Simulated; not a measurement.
# Cl2Zn4, a composed functional: a self-consistent calculation at fixed positions

Program: an electronic-structure code (development build), plane waves with its own PAW datasets. The cell is a known structure type with other elements put in, at an estimated volume. It was generated, and needn't be a real material.

## Input

Lengths are in Å, energies in eV and positions fractional. Keys for the starting density, mixing and convergence are left out.

```yaml
crystal:
  lattice:
    - [0.0, 3.937052, 3.937052]
    - [3.937052, 0.0, 3.937052]
    - [3.937052, 3.937052, 0.0]
  atoms:
    - { symbol: Cl, position: [0.0, 0.0, 0.0] }
    - { symbol: Cl, position: [0.25, 0.25, 0.25] }
    - { symbol: Zn, position: [0.625, 0.625, 0.625] }
    - { symbol: Zn, position: [0.125, 0.625, 0.625] }
    - { symbol: Zn, position: [0.625, 0.625, 0.125] }
    - { symbol: Zn, position: [0.625, 0.125, 0.625] }
kpoints:
  mp_grid: { grid: [4, 4, 4], shift: [0.0, 0.0, 0.0] }
magnetization:
  spin_polarized: false
scf:
  occupations: { method: gaussian, width: 0.014 }
  lower_state_search: "off"
hamiltonian:
  pseudopotentials: { kind: paw }
  xc: { exchange: r2scan, correlation: pbe }
basis:
  ecutwfc: 500
```

## Result

- Free energy: -15467.2939 eV per cell, -2577.8823 eV per atom (its zero depends on the PAW datasets)
- Energy extrapolated to zero smearing: -15467.2933 eV per cell
- Valence electrons: 62
- k-points at the start of the run: 8
- Spin: not polarised

Electrons near each atom are the smooth valence density's integral over a sphere (radii in Å: Cl 1.28, Zn 1.40). The spheres may overlap, only waves up to 11 Å⁻¹ are summed, and the values aren't ionic charges.

| Atom | Electrons |
|---|---|
| Cl 1 | 6.15 |
| Cl 2 | 6.15 |
| Zn 3 | 10.91 |
| Zn 4 | 10.91 |
| Zn 5 | 10.91 |
| Zn 6 | 10.91 |

Long-wave Fourier components of the smooth valence density, as its integral over the cell times exp(-iG·r), in electrons:

| h k l | d, Å | Re | Im |
|---|---|---|---|
| 0 0 1 | 4.546 | -8.87 | 8.87 |
| 0 1 0 | 4.546 | -8.87 | 8.87 |
| 1 0 0 | 4.546 | -8.87 | 8.87 |
| 1 1 1 | 4.546 | -8.87 | -8.87 |
| 0 1 -1 | 2.784 | 6.47 | 0.00 |
| 1 0 -1 | 2.784 | 6.47 | 0.00 |
| 1 1 2 | 2.784 | 6.47 | 0.00 |
| 1 2 1 | 2.784 | 6.47 | 0.00 |
| 1 -1 0 | 2.784 | 6.47 | 0.00 |
| 2 1 1 | 2.784 | 6.47 | 0.00 |
| 0 2 1 | 2.374 | 12.5 | 12.5 |
| 1 2 2 | 2.374 | 12.5 | -12.5 |
| 2 0 1 | 2.374 | 12.5 | 12.5 |
| 2 1 2 | 2.374 | 12.5 | -12.5 |

This state isn't known to be the ground state.
